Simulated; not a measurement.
# Ca2In4P4, PBE: a self-consistent calculation at fixed positions

Program: an electronic-structure code (development build), plane waves with its own PAW datasets. The cell matches entry 2017323 of the Crystallography Open Database, at 1.047 times its volume per atom.

## Input

Lengths are in Å, energies in eV and positions fractional. Keys for the starting density, mixing and convergence are left out.

```yaml
crystal:
  lattice:
    - [2.042044, 3.53692, 0.0]
    - [-2.042044, 3.53692, 0.0]
    - [0.0, 0.0, 17.67673]
  atoms:
    - { symbol: Ca, position: [0.0, 0.0, 0.5] }
    - { symbol: Ca, position: [0.0, 0.0, 0.0] }
    - { symbol: In, position: [0.6667, 0.6666, 0.32934] }
    - { symbol: In, position: [0.3334, 0.3333, 0.82934] }
    - { symbol: In, position: [0.6667, 0.6666, 0.17066] }
    - { symbol: In, position: [0.3333, 0.3333, 0.67066] }
    - { symbol: P, position: [0.3333, 0.3334, 0.39679] }
    - { symbol: P, position: [0.6666, 0.6667, 0.89679] }
    - { symbol: P, position: [0.3333, 0.3334, 0.10321] }
    - { symbol: P, position: [0.6667, 0.6667, 0.60321] }
kpoints:
  mp_grid: { grid: [5, 5, 1], shift: [0.0, 0.0, 0.0] }
magnetization:
  spin_polarized: false
scf:
  occupations: { method: fermi_dirac }
  lower_state_search: "off"
hamiltonian:
  pseudopotentials: { kind: paw }
  xc: pbe
basis:
  ecutwfc: 420
```

## Result

- Free energy: -29053.8789 eV per cell, -2905.3879 eV per atom (its zero depends on the PAW datasets)
- Energy extrapolated to zero smearing: -29053.8749 eV per cell
- Valence electrons: 92
- k-points at the start of the run: 9
- Spin: not polarised

Electrons near each atom are the smooth valence density's integral over a sphere (radii in Å: Ca 1.40, In 1.40, P 1.39). The spheres may overlap, only waves up to 11 Å⁻¹ are summed, and the values aren't ionic charges.

| Atom | Electrons |
|---|---|
| Ca 1 | 8.43 |
| Ca 2 | 8.43 |
| In 3 | 11.47 |
| In 4 | 11.47 |
| In 5 | 11.47 |
| In 6 | 11.47 |
| P 7 | 4.52 |
| P 8 | 4.52 |
| P 9 | 4.52 |
| P 10 | 4.52 |

Long-wave Fourier components of the smooth valence density, as its integral over the cell times exp(-iG·r), in electrons:

| h k l | d, Å | Re | Im |
|---|---|---|---|
| 0 0 2 | 8.838 | -3.05 | 0.00 |
| 0 0 4 | 4.419 | -12.4 | 0.00 |
| 0 1 0 | 3.537 | -9.64 | 0.00 |
| 1 0 0 | 3.537 | -9.63 | 0.00 |
| 1 1 0 | 3.537 | -9.63 | 0.00 |
| 0 1 1 | 3.468 | 20.7 | 0.01 |
| 0 1 -1 | 3.468 | -20.7 | -0.01 |
| 1 0 1 | 3.468 | 20.7 | 0.00 |
| 1 0 -1 | 3.468 | -20.7 | 0.01 |
| 1 1 1 | 3.468 | -20.7 | 0.00 |
| 1 1 -1 | 3.468 | 20.7 | 0.01 |
| 0 1 2 | 3.284 | 19.7 | 0.00 |
| 0 1 -2 | 3.284 | 19.7 | 0.00 |
| 1 0 2 | 3.284 | 19.7 | -0.01 |

This state isn't known to be the ground state.
